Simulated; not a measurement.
# Ca4Au4Bi4, r2SCAN: a self-consistent calculation at fixed positions

Program: an electronic-structure code (development build), plane waves with its own PAW datasets. The cell is a slab in vacuum. It was generated, and needn't be a real material.

## Input

Lengths are in Å, energies in eV and positions fractional. Keys for the starting density, mixing and convergence are left out.

```yaml
crystal:
  lattice:
    - [4.886382, 0.0, 0.0]
    - [-0.037858, 4.867885, 0.0]
    - [0.0, 0.0, 29.71395732]
  atoms:
    - { symbol: Ca, position: [0.072621, 0.114706, 0.28606085] }
    - { symbol: Ca, position: [0.630917, 0.597192, 0.41212306] }
    - { symbol: Ca, position: [0.147562, 0.165136, 0.51919069] }
    - { symbol: Ca, position: [0.593834, 0.673047, 0.63574264] }
    - { symbol: Au, position: [0.106166, 0.618445, 0.34410102] }
    - { symbol: Au, position: [0.637554, 0.116811, 0.45444328] }
    - { symbol: Au, position: [0.087776, 0.590243, 0.57791471] }
    - { symbol: Au, position: [0.652864, 0.094147, 0.71393915] }
    - { symbol: Bi, position: [0.540638, 0.616436, 0.28817136] }
    - { symbol: Bi, position: [0.125403, 0.08301, 0.40475475] }
    - { symbol: Bi, position: [0.688313, 0.622692, 0.51814448] }
    - { symbol: Bi, position: [0.108841, 0.123932, 0.63896932] }
kpoints:
  mp_grid: { grid: [4, 4, 1], shift: [0.5, 0.0, 0.0] }
magnetization:
  spin_polarized: false
scf:
  occupations: { method: fermi_dirac }
  lower_state_search: "off"
hamiltonian:
  pseudopotentials: { kind: paw }
  xc: r2scan
efield:
  axis: 3
  dipole_correction: true
basis:
  ecutwfc: 500
```

## Result

- Free energy: -109590.3457 eV per cell, -9132.5288 eV per atom (its zero depends on the PAW datasets)
- Energy extrapolated to zero smearing: -109590.2763 eV per cell
- Valence electrons: 176
- k-points at the start of the run: 8
- Spin: not polarised

Electrons near each atom are the smooth valence density's integral over a sphere (radii in Å: Ca 1.40, Au 1.40, Bi 1.40). The spheres may overlap, only waves up to 11 Å⁻¹ are summed, and the values aren't ionic charges.

| Atom | Electrons |
|---|---|
| Ca 1 | 8.34 |
| Ca 2 | 8.53 |
| Ca 3 | 8.45 |
| Ca 4 | 8.36 |
| Au 5 | 17.92 |
| Au 6 | 17.99 |
| Au 7 | 17.97 |
| Au 8 | 17.68 |
| Bi 9 | 12.91 |
| Bi 10 | 12.92 |
| Bi 11 | 12.97 |
| Bi 12 | 12.84 |

Long-wave Fourier components of the smooth valence density, as the integral over the cell of the density times exp(-iG·r), in electrons:

| h k l | d, Å | Re | Im |
|---|---|---|---|
| 0 0 1 | 29.714 | -117 | -9.67 |
| 0 0 2 | 14.857 | 9.99 | 7.41 |
| 0 0 3 | 9.905 | 32.5 | 1.44 |
| 0 0 4 | 7.428 | -4.23 | -3.60 |
| 0 0 5 | 5.943 | -16.4 | -2.94 |
| 0 0 6 | 4.952 | -4.07 | 8.10 |
| 1 0 0 | 4.886 | 7.71 | 5.48 |
| 0 1 0 | 4.868 | 0.95 | 1.29 |
| 1 0 1 | 4.822 | -23.1 | -7.36 |
| 1 0 -1 | 4.822 | 3.56 | 2.75 |
| 0 1 1 | 4.804 | 16.4 | 14.8 |
| 0 1 -1 | 4.804 | -9.93 | -18.1 |
| 1 0 2 | 4.642 | 8.19 | -0.45 |
| 1 0 -2 | 4.642 | 4.25 | 5.63 |

This state isn't known to be the ground state.
